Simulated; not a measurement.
# PbTiO3, HSE06: a self-consistent calculation at fixed positions

Program: an electronic-structure code (development build), plane waves with its own PAW datasets. The cell matches entry 2107523 of the Crystallography Open Database, at 1.032 times its volume per atom.

## Input

Lengths are in Å, energies in eV and positions fractional. Keys for the starting density, mixing and convergence are left out.

```yaml
crystal:
  lattice:
    - [3.95307731, 0.0, 0.0]
    - [0.0, 3.95307731, 0.0]
    - [0.0, 0.0, 4.16792615]
  atoms:
    - { symbol: Pb, position: [0.0, 0.0, 0.0] }
    - { symbol: Ti, position: [0.5, 0.5, 0.5347], spin: 1.0 }
    - { symbol: O, position: [0.5, 0.5, 0.102] }
    - { symbol: O, position: [0.5, 0.0, 0.605] }
    - { symbol: O, position: [0.0, 0.5, 0.605] }
kpoints:
  mp_grid: { grid: [3, 3, 3], shift: [0, 0, 0] }
magnetization:
  spin_polarized: true
scf:
  occupations: { method: fermi_dirac }
hamiltonian:
  pseudopotentials: { kind: paw }
  xc: hse06
basis:
  ecutwfc: 420
```

## Result

The hybrid ran on the mesh above. Its free energy and density were then corrected to a 5×5×4 mesh, by adding the change that a PBE run showed between the two meshes.

- Free energy: -16114.8265 eV per cell, -3222.9653 eV per atom (its zero depends on the PAW datasets)
- Valence electrons: 44
- k-points at the start of the run: 6
- Spin: collinear, with every site's spin moment under 0.01 μB

Electrons near each atom are the smooth valence density's integral over a sphere (radii in Å: Pb 1.40, Ti 1.40, O 0.95). The spheres may overlap, only waves up to 11 Å⁻¹ are summed, and the values aren't ionic charges.

| Atom | Electrons |
|---|---|
| Pb 1 | 11.76 |
| Ti 2 | 11.73 |
| O 3 | 5.71 |
| O 4 | 5.73 |
| O 5 | 5.73 |

Long-wave Fourier components of the smooth valence density, as its integral over the cell times exp(-iG·r), in electrons:

| h k l | d, Å | Re | Im |
|---|---|---|---|
| 0 0 1 | 4.168 | -2.98 | 5.13 |
| 0 1 0 | 3.953 | -4.30 | 0.00 |
| 1 0 0 | 3.953 | -4.30 | 0.00 |
| 0 1 1 | 2.868 | 10.3 | 1.15 |
| 0 1 -1 | 2.868 | 10.3 | -1.15 |
| 1 0 1 | 2.868 | 10.3 | 1.15 |
| 1 0 -1 | 2.868 | 10.3 | -1.15 |
| 1 1 0 | 2.795 | 9.26 | 0.00 |
| 1 -1 0 | 2.795 | 9.26 | 0.00 |
| 1 1 1 | 2.321 | 8.69 | -5.52 |
| 1 1 -1 | 2.321 | 8.69 | 5.52 |
| 1 -1 1 | 2.321 | 8.69 | -5.52 |
| 1 -1 -1 | 2.321 | 8.69 | 5.52 |
| 0 0 2 | 2.084 | 11.6 | -11.5 |

This state isn't known to be the ground state. A hybrid can settle in a wrong state on a partly filled d or f shell, so these values are doubtful.
